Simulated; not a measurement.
# SrTe, a composed functional: a self-consistent calculation at fixed positions

Program: an electronic-structure code (development build), plane waves with its own PAW datasets. The cell is a known structure type with other elements put in, at an estimated volume. It was generated, and needn't be a real material.

## Input

Lengths are in Å, energies in eV and positions fractional. Keys for the starting density, mixing and convergence are left out.

```yaml
crystal:
  lattice:
    - [0.0, 3.227061, 3.227061]
    - [3.227061, 0.0, 3.227061]
    - [3.227061, 3.227061, 0.0]
  atoms:
    - { symbol: Sr, position: [0.0, 0.0, 0.0] }
    - { symbol: Te, position: [0.5, 0.5, 0.5] }
kpoints:
  mp_grid: { grid: [3, 3, 3], shift: [0, 0, 0] }
magnetization:
  spin_polarized: false
scf:
  occupations: { method: fermi_dirac }
hamiltonian:
  pseudopotentials: { kind: paw }
  xc:
    exchange: pbe
    correlation: pbe
    exx: { coeff: 0.269, omega: 0.119 }
basis:
  ecutwfc: 420
```

## Result

The hybrid ran on the mesh above. Its free energy and density were then corrected to a 5×5×5 mesh, by adding the change that a PBE run showed between the two meshes.

- Free energy: -10535.5351 eV per cell, -5267.7676 eV per atom (its zero depends on the PAW datasets)
- Valence electrons: 26
- k-points at the start of the run: 4
- Spin: not polarised

Electrons near each atom are the smooth valence density's integral over a sphere (radii in Å: Sr 1.40, Te 1.40). The spheres may overlap, only waves up to 11 Å⁻¹ are summed, and the values aren't ionic charges.

| Atom | Electrons |
|---|---|
| Sr 1 | 8.03 |
| Te 2 | 14.30 |

Long-wave Fourier components of the smooth valence density, as its integral over the cell times exp(-iG·r), in electrons:

| h k l | d, Å | Re | Im |
|---|---|---|---|
| 0 0 1 | 3.726 | -5.45 | 0.00 |
| 0 1 0 | 3.726 | -5.45 | 0.00 |
| 1 0 0 | 3.726 | -5.45 | 0.00 |
| 1 1 1 | 3.726 | -5.45 | 0.00 |
| 0 1 1 | 3.227 | 15.1 | 0.00 |
| 1 0 1 | 3.227 | 15.1 | 0.00 |
| 1 1 0 | 3.227 | 15.1 | 0.00 |
| 0 1 -1 | 2.282 | 10.1 | 0.00 |
| 1 0 -1 | 2.282 | 10.1 | 0.00 |
| 1 1 2 | 2.282 | 10.1 | 0.00 |
| 1 2 1 | 2.282 | 10.1 | 0.00 |
| 1 -1 0 | 2.282 | 10.1 | 0.00 |
| 2 1 1 | 2.282 | 10.1 | 0.00 |
| 1 1 -1 | 1.946 | -3.50 | 0.00 |

This state isn't known to be the ground state.
